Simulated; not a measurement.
# As2I6, r2SCAN: a self-consistent calculation at fixed positions

Program: an electronic-structure code (development build), plane waves with its own PAW datasets. The cell is strained, with displaced atoms. It was generated, and needn't be a real material.

## Input

Lengths are in Å, energies in eV and positions fractional. Keys for the starting density, mixing and convergence are left out.

```yaml
crystal:
  lattice:
    - [3.638867, 6.272477, -0.020011]
    - [-3.640516, 6.27343, -0.013065]
    - [-0.006335, -4.200899, 7.156718]
  atoms:
    - { symbol: As, position: [0.218442, 0.200368, 0.614528] }
    - { symbol: As, position: [0.797307, 0.801606, 0.378701] }
    - { symbol: I, position: [0.420973, 0.06315, 0.236275] }
    - { symbol: I, position: [0.737627, 0.428999, 0.238698] }
    - { symbol: I, position: [0.066945, 0.747712, 0.224155] }
    - { symbol: I, position: [0.558231, 0.935251, 0.706084] }
    - { symbol: I, position: [0.249233, 0.568936, 0.74839] }
    - { symbol: I, position: [0.925585, 0.265461, 0.757323] }
kpoints:
  mp_grid: { grid: [3, 3, 3], shift: [0.0, 0.0, 0.0] }
magnetization:
  spin_polarized: false
scf:
  occupations: { method: gaussian, width: 0.0407 }
  lower_state_search: "off"
hamiltonian:
  pseudopotentials: { kind: paw }
  xc: r2scan
basis:
  ecutwfc: 500
```

## Result

- Free energy: -54898.0326 eV per cell, -6862.2541 eV per atom (its zero depends on the PAW datasets)
- Energy extrapolated to zero smearing: -54898.0326 eV per cell
- Valence electrons: 132
- k-points at the start of the run: 14
- Spin: not polarised

Electrons near each atom are the smooth valence density's integral over a sphere (radii in Å: As 1.40, I 1.40). The spheres may overlap, only waves up to 11 Å⁻¹ are summed, and the values aren't ionic charges.

| Atom | Electrons |
|---|---|
| As 1 | 14.16 |
| As 2 | 13.86 |
| I 3 | 15.08 |
| I 4 | 15.06 |
| I 5 | 15.07 |
| I 6 | 15.21 |
| I 7 | 15.11 |
| I 8 | 15.06 |

Long-wave Fourier components of the smooth valence density, as its integral over the cell times exp(-iG·r), in electrons:

| h k l | d, Å | Re | Im |
|---|---|---|---|
| 0 0 1 | 7.146 | -18.9 | -0.79 |
| 0 1 0 | 6.040 | 7.00 | -0.09 |
| 1 0 0 | 6.033 | 5.36 | -1.49 |
| 1 1 -1 | 6.029 | 11.1 | 1.21 |
| 1 0 -1 | 5.439 | -20.9 | -0.67 |
| 0 1 -1 | 5.432 | -30.9 | 1.62 |
| 1 1 0 | 5.401 | -26.1 | -0.42 |
| 1 1 -2 | 4.085 | 9.92 | -5.86 |
| 0 1 1 | 4.079 | 11.2 | -2.11 |
| 1 0 1 | 4.072 | 19.5 | -0.84 |
| 1 -1 0 | 3.640 | -13.9 | -2.91 |
| 1 2 -1 | 3.627 | -8.85 | -0.23 |
| 2 1 -1 | 3.626 | -14.9 | -2.00 |
| 0 0 2 | 3.573 | -64.2 | -12.4 |

This state isn't known to be the ground state.
